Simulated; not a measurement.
# Pb3Mo2S8K2, PBE: a self-consistent calculation at fixed positions

Program: an electronic-structure code (development build), plane waves with its own PAW datasets. The cell is a known structure type with other elements put in, then strained and with its atoms displaced. It was generated, and needn't be a real material.

## Input

Lengths are in Å, energies in eV and positions fractional. Keys for the starting density, mixing and convergence are left out.

```yaml
crystal:
  lattice:
    - [4.712412, 4.138616, 0.010899]
    - [4.682615, -4.104421, 0.0385]
    - [0.715392, 0.034582, -9.2064]
  atoms:
    - { symbol: Pb, position: [0.642445, 0.355931, 0.504361] }
    - { symbol: Pb, position: [0.150922, 0.849792, 0.492615] }
    - { symbol: Pb, position: [0.479849, 0.521516, 0.997073] }
    - { symbol: Mo, position: [0.084183, 0.432243, 0.255085] }
    - { symbol: Mo, position: [0.563389, 0.89309, 0.728227] }
    - { symbol: S, position: [0.229402, 0.281842, 0.4586] }
    - { symbol: S, position: [0.734553, 0.762601, 0.550182] }
    - { symbol: S, position: [0.247104, 0.264818, 0.07357] }
    - { symbol: S, position: [0.724333, 0.752617, 0.922788] }
    - { symbol: S, position: [0.762263, 0.406872, 0.259054] }
    - { symbol: S, position: [0.621205, 0.237824, 0.73453] }
    - { symbol: S, position: [0.157344, 0.766334, 0.256556] }
    - { symbol: S, position: [0.246322, 0.836103, 0.758286] }
    - { symbol: K, position: [0.638712, 0.92161, 0.234863] }
    - { symbol: K, position: [0.069872, 0.373272, 0.770445] }
kpoints:
  mp_grid: { grid: [3, 3, 2], shift: [0.5, 0.5, 0.5] }
magnetization:
  spin_polarized: false
scf:
  occupations: { method: cold, width: 0.0924 }
  lower_state_search: "off"
hamiltonian:
  pseudopotentials: { kind: paw }
  xc: pbe
basis:
  ecutwfc: 420
```

## Result

- Free energy: -55923.0047 eV per cell, -3728.2003 eV per atom (its zero depends on the PAW datasets)
- Energy extrapolated to zero smearing: -55923.0030 eV per cell
- Valence electrons: 136
- k-points at the start of the run: 9
- Spin: not polarised

Electrons near each atom are the smooth valence density's integral over a sphere (radii in Å: Pb 1.40, Mo 1.40, S 1.32, K 1.40). The spheres may overlap, only waves up to 11 Å⁻¹ are summed, and the values aren't ionic charges.

| Atom | Electrons |
|---|---|
| Pb 1 | 12.36 |
| Pb 2 | 12.24 |
| Pb 3 | 12.24 |
| Mo 4 | 13.51 |
| Mo 5 | 13.63 |
| S 6 | 5.45 |
| S 7 | 5.71 |
| S 8 | 5.63 |
| S 9 | 5.63 |
| S 10 | 5.83 |
| S 11 | 5.71 |
| S 12 | 5.67 |
| S 13 | 5.66 |
| K 14 | 7.86 |
| K 15 | 7.87 |

Long-wave Fourier components of the smooth valence density, as its integral over the cell times exp(-iG·r), in electrons:

| h k l | d, Å | Re | Im |
|---|---|---|---|
| 0 0 1 | 9.210 | -14.7 | 0.24 |
| 1 0 0 | 6.210 | -11.7 | -1.52 |
| 0 1 0 | 6.168 | -13.8 | 4.17 |
| 1 0 1 | 5.280 | -16.4 | -18.7 |
| 0 1 1 | 5.229 | -17.6 | 14.5 |
| 0 1 -1 | 5.027 | -4.14 | -12.9 |
| 1 0 -1 | 5.027 | -2.54 | 14.3 |
| 1 1 0 | 4.685 | -7.13 | -2.33 |
| 0 0 2 | 4.605 | -7.73 | -0.79 |
| 1 1 1 | 4.303 | -3.29 | 0.00 |
| 1 -1 0 | 4.121 | -6.16 | 5.81 |
| 1 1 -1 | 4.059 | -15.0 | -1.15 |
| 1 0 2 | 3.796 | -8.00 | 3.95 |
| 1 -1 1 | 3.772 | 12.9 | 19.4 |

This state isn't known to be the ground state.
